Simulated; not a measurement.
# Si2CaTl2, r2SCAN: a self-consistent calculation at fixed positions

Program: an electronic-structure code (development build), plane waves with its own PAW datasets. The cell is a known structure type with other elements put in, at an estimated volume. It was generated, and needn't be a real material.

## Input

Lengths are in Å, energies in eV and positions fractional. Keys for the starting density, mixing and convergence are left out.

```yaml
crystal:
  lattice:
    - [0.0, 4.563934, 0.0]
    - [4.563934, 0.0, 0.0]
    - [2.281967, 2.281967, -5.648433]
  atoms:
    - { symbol: Si, position: [0.384, 0.384, 0.232] }
    - { symbol: Si, position: [0.616, 0.616, 0.768] }
    - { symbol: Ca, position: [0.0, 0.0, 0.0] }
    - { symbol: Tl, position: [0.75, 0.25, 0.5] }
    - { symbol: Tl, position: [0.25, 0.75, 0.5] }
kpoints:
  mp_grid: { grid: [4, 4, 3], shift: [0.5, 0.5, 0.5] }
magnetization:
  spin_polarized: false
scf:
  occupations: { method: fermi_dirac }
  lower_state_search: "off"
hamiltonian:
  pseudopotentials: { kind: paw }
  xc: r2scan
basis:
  ecutwfc: 500
```

## Result

- Free energy: -26015.8199 eV per cell, -5203.1640 eV per atom (its zero depends on the PAW datasets)
- Energy extrapolated to zero smearing: -26015.7790 eV per cell
- Valence electrons: 44
- k-points at the start of the run: 16
- Spin: not polarised

Electrons near each atom are the smooth valence density's integral over a sphere (radii in Å: Si 1.40, Ca 1.40, Tl 1.40). The spheres may overlap, only waves up to 11 Å⁻¹ are summed, and the values aren't ionic charges.

| Atom | Electrons |
|---|---|
| Si 1 | 3.23 |
| Si 2 | 3.23 |
| Ca 3 | 8.30 |
| Tl 4 | 11.50 |
| Tl 5 | 11.50 |

Long-wave Fourier components of the smooth valence density, as its integral over the cell times exp(-iG·r), in electrons:

| h k l | d, Å | Re | Im |
|---|---|---|---|
| 0 0 1 | 5.648 | -12.6 | 0.00 |
| 0 1 0 | 4.232 | 3.75 | 0.00 |
| 0 1 1 | 4.232 | 3.77 | 0.00 |
| 1 0 0 | 4.232 | 3.75 | 0.00 |
| 1 0 1 | 4.232 | 3.77 | 0.00 |
| 1 1 1 | 3.227 | -6.61 | 0.00 |
| 1 -1 0 | 3.227 | -6.60 | 0.00 |
| 0 1 2 | 2.905 | 6.53 | 0.00 |
| 0 1 -1 | 2.905 | 6.51 | 0.00 |
| 1 0 2 | 2.905 | 6.53 | 0.00 |
| 1 0 -1 | 2.905 | 6.51 | 0.00 |
| 0 0 2 | 2.824 | 16.5 | 0.00 |
| 1 1 0 | 2.802 | 18.3 | 0.00 |
| 1 1 2 | 2.802 | 18.2 | 0.00 |

This state isn't known to be the ground state.
